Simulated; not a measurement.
# Ge2LiCr, r2SCAN: a self-consistent calculation at fixed positions

Program: an electronic-structure code (development build), plane waves with its own PAW datasets. The cell is a known structure type with other elements put in, at an estimated volume. It was generated, and needn't be a real material.

## Input

Lengths are in Å, energies in eV and positions fractional. Keys for the starting density, mixing and convergence are left out.

```yaml
crystal:
  lattice:
    - [3.349266, 0.0, 0.0]
    - [-1.674633, 2.90055, 0.0]
    - [0.0, -1.933696, 5.553674]
  atoms:
    - { symbol: Ge, position: [0.2416, 0.4832, 0.7248] }
    - { symbol: Ge, position: [0.7584, 0.5168, 0.2752] }
    - { symbol: Li, position: [0.0, 0.0, 0.0] }
    - { symbol: Cr, position: [0.5, 0.0, 0.5] }
kpoints:
  mp_grid: { grid: [6, 7, 3], shift: [0.0, 0.0, 0.0] }
magnetization:
  spin_polarized: false
scf:
  occupations: { method: fermi_dirac }
  lower_state_search: "off"
hamiltonian:
  pseudopotentials: { kind: paw }
  xc: r2scan
basis:
  ecutwfc: 500
```

## Result

- Free energy: -12191.3353 eV per cell, -3047.8338 eV per atom (its zero depends on the PAW datasets)
- Energy extrapolated to zero smearing: -12191.2966 eV per cell
- Valence electrons: 45
- k-points at the start of the run: 64
- Spin: not polarised

Electrons near each atom are the smooth valence density's integral over a sphere (radii in Å: Ge 1.40, Li 1.40, Cr 1.40). The spheres may overlap, only waves up to 11 Å⁻¹ are summed, and the values aren't ionic charges.

| Atom | Electrons |
|---|---|
| Ge 1 | 13.44 |
| Ge 2 | 13.44 |
| Li 3 | 3.22 |
| Cr 4 | 14.12 |

Long-wave Fourier components of the smooth valence density, as its integral over the cell times exp(-iG·r), in electrons:

| h k l | d, Å | Re | Im |
|---|---|---|---|
| 0 0 1 | 5.554 | -13.7 | 0.00 |
| 0 1 -1 | 2.858 | -6.35 | 0.00 |
| 1 0 0 | 2.858 | -6.34 | 0.00 |
| 1 -1 0 | 2.858 | -6.34 | 0.00 |
| 0 0 2 | 2.777 | -6.95 | 0.00 |
| 0 1 0 | 2.739 | -7.65 | 0.00 |
| 1 0 -1 | 2.739 | -7.65 | 0.00 |
| 1 -1 1 | 2.739 | -7.65 | 0.00 |
| 0 1 -2 | 2.380 | 25.7 | 0.00 |
| 1 0 1 | 2.380 | 25.7 | 0.00 |
| 1 -1 -1 | 2.380 | 25.7 | 0.00 |
| 0 1 1 | 2.188 | -1.59 | 0.00 |
| 1 0 -2 | 2.188 | -1.59 | 0.00 |
| 1 -1 2 | 2.188 | -1.58 | 0.00 |

This state isn't known to be the ground state.
